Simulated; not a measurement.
# Ba2YO6Pb, a composed functional: a self-consistent calculation at fixed positions

Program: an electronic-structure code (development build), plane waves with its own PAW datasets. The cell is a known structure type with other elements put in, then strained and with its atoms displaced. It was generated, and needn't be a real material.

## Input

Lengths are in Å, energies in eV and positions fractional. Keys for the starting density, mixing and convergence are left out.

```yaml
crystal:
  lattice:
    - [-0.082243, 4.106868, 4.374265]
    - [4.249454, -0.02825, 4.320272]
    - [4.266541, 4.069962, -0.045337]
  atoms:
    - { symbol: Ba, position: [0.253061, 0.250122, 0.233636] }
    - { symbol: Ba, position: [0.780646, 0.742597, 0.757404] }
    - { symbol: "Y", position: [0.485238, 0.492065, 0.486183] }
    - { symbol: O, position: [0.767391, 0.235856, 0.252332] }
    - { symbol: O, position: [0.240517, 0.769532, 0.249445] }
    - { symbol: O, position: [0.237106, 0.781143, 0.746979] }
    - { symbol: O, position: [0.783597, 0.232529, 0.733322] }
    - { symbol: O, position: [0.240115, 0.231614, 0.791361] }
    - { symbol: O, position: [0.741404, 0.753794, 0.207112] }
    - { symbol: Pb, position: [0.999146, 0.002606, 0.963164] }
kpoints:
  mp_grid: { grid: [4, 4, 4], shift: [0.5, 0.0, 0.0] }
magnetization:
  spin_polarized: false
scf:
  occupations: { method: gaussian, width: 0.0125 }
  lower_state_search: "off"
hamiltonian:
  pseudopotentials: { kind: paw }
  xc: { exchange: r2scan, correlation: pbe }
basis:
  ecutwfc: 500
```

## Result

- Free energy: -31124.9502 eV per cell, -3112.4950 eV per atom (its zero depends on the PAW datasets)
- Energy extrapolated to zero smearing: -31124.9499 eV per cell
- Valence electrons: 81
- k-points at the start of the run: 32
- Spin: not polarised

Electrons near each atom are the smooth valence density's integral over a sphere (radii in Å: Ba 1.40, Y 1.40, O 0.95, Pb 1.40). The spheres may overlap, only waves up to 11 Å⁻¹ are summed, and the values aren't ionic charges.

| Atom | Electrons |
|---|---|
| Ba 1 | 7.35 |
| Ba 2 | 7.37 |
| Y 3 | 9.32 |
| O 4 | 5.67 |
| O 5 | 5.73 |
| O 6 | 5.80 |
| O 7 | 5.85 |
| O 8 | 5.73 |
| O 9 | 5.68 |
| Pb 10 | 12.88 |

Long-wave Fourier components of the smooth valence density, as its integral over the cell times exp(-iG·r), in electrons:

| h k l | d, Å | Re | Im |
|---|---|---|---|
| 1 0 0 | 4.976 | 6.39 | -0.90 |
| 0 0 1 | 4.917 | 5.49 | 1.71 |
| 0 1 0 | 4.897 | 5.98 | -0.61 |
| 1 1 1 | 4.851 | -1.30 | 0.31 |
| 1 1 0 | 4.369 | 16.5 | -0.85 |
| 0 1 1 | 4.298 | 16.0 | 4.08 |
| 1 0 1 | 4.102 | 15.8 | 5.05 |
| 1 0 -1 | 3.100 | 10.8 | -4.16 |
| 1 2 1 | 3.029 | 10.3 | 2.15 |
| 2 1 1 | 2.993 | 9.92 | 1.02 |
| 1 -1 0 | 2.991 | 10.7 | -0.10 |
| 0 1 -1 | 2.988 | 10.4 | -2.34 |
| 1 1 2 | 2.945 | 7.96 | 5.87 |
| 2 1 0 | 2.637 | 2.34 | -1.27 |

This state isn't known to be the ground state.
